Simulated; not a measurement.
# PtCoF6, PBE +U: a self-consistent calculation at fixed positions

Program: an electronic-structure code (development build), plane waves with its own PAW datasets. The cell is disordered. It was generated, and needn't be a real material.

## Input

Lengths are in Å, energies in eV and positions fractional. Keys for the starting density, mixing and convergence are left out.

```yaml
crystal:
  lattice:
    - [4.486619, -0.077703, -0.782767]
    - [-0.785808, 4.764063, -0.169504]
    - [0.163099, 0.328791, 4.878233]
  atoms:
    - { symbol: Pt, position: [0.216698, 0.372899, 0.063215], spin: 0.0 }
    - { symbol: Co, position: [0.631474, 0.590285, 0.6126], spin: 3.0 }
    - { symbol: F, position: [0.770015, 0.60831, 0.130674], spin: 0.0 }
    - { symbol: F, position: [0.710764, 0.206884, 0.287481], spin: 0.0 }
    - { symbol: F, position: [0.563363, 0.92131, 0.994606], spin: 0.0 }
    - { symbol: F, position: [0.026074, 0.925091, 0.330768], spin: 0.0 }
    - { symbol: F, position: [0.258304, 0.010597, 0.695008], spin: 0.0 }
    - { symbol: F, position: [0.823085, 0.110011, 0.679751], spin: 0.0 }
kpoints:
  mp_grid: { grid: [4, 4, 4], shift: [0.0, 0.5, 0.0] }
magnetization:
  spin_polarized: true
  magnetic_field: 137.26
scf:
  occupations: { method: gaussian, width: 0.0174 }
  lower_state_search: full
hamiltonian:
  pseudopotentials: { kind: paw }
  xc: pbe
  hubbard:
    projectors: all-electron-ortho-atomic
    sites: [{ species: Co, l: d, u: 3.73, j: 0.82 }]
basis:
  ecutwfc: 420
```

## Result

- Free energy: -22479.1041 eV per cell, -2809.8880 eV per atom (its zero depends on the PAW datasets)
- Energy extrapolated to zero smearing: -22479.1038 eV per cell
- Valence electrons: 77
- k-points at the start of the run: 32
- Spin: collinear
- Total spin moment of the cell: about 7.1 μB

Electrons near each atom are the smooth valence density's integral over a sphere (radii in Å: Pt 1.40, Co 1.39, F 0.96). The spheres may overlap, only waves up to 11 Å⁻¹ are summed, and the values aren't ionic charges. The spin moments are the program's own, from other spheres that don't overlap.

| Atom | Electrons | Spin moment, μB |
|---|---|---|
| Pt 1 | 16.26 | 1.05 |
| Co 2 | 15.30 | 2.72 |
| F 3 | 6.55 | 0.37 |
| F 4 | 6.50 | 0.55 |
| F 5 | 6.48 | 0.63 |
| F 6 | 6.49 | 0.53 |
| F 7 | 6.47 | 0.58 |
| F 8 | 6.52 | 0.42 |

Eigenvalues of the Hubbard occupation matrices (spin up; spin down):

- Co 2 3d: 1.00 1.00 1.00 1.00 1.00; 0.04 0.06 0.11 0.99 1.00

Long-wave Fourier components of the smooth valence density, as the integral over the cell of the density times exp(-iG·r), in electrons:

| h k l | d, Å | Re | Im |
|---|---|---|---|
| 0 0 1 | 4.844 | 3.50 | -0.58 |
| 0 1 0 | 4.760 | -2.95 | -3.24 |
| 1 0 0 | 4.446 | -4.66 | 9.74 |
| 1 -1 0 | 3.563 | 16.6 | 2.95 |
| 1 0 -1 | 3.525 | 2.27 | -4.25 |
| 0 1 1 | 3.399 | -8.69 | -3.24 |
| 0 1 -1 | 3.392 | 0.66 | -9.14 |
| 1 0 1 | 3.072 | -0.48 | -20.6 |
| 1 -1 -1 | 3.037 | -4.90 | 9.31 |
| 1 1 0 | 3.005 | -2.01 | -9.41 |
| 1 -1 1 | 2.729 | -5.74 | 15.5 |
| 1 1 -1 | 2.665 | -34.9 | 7.88 |
| 1 1 1 | 2.455 | -7.41 | 11.3 |
| 0 0 2 | 2.422 | -1.34 | -21.7 |

This state isn't known to be the ground state.
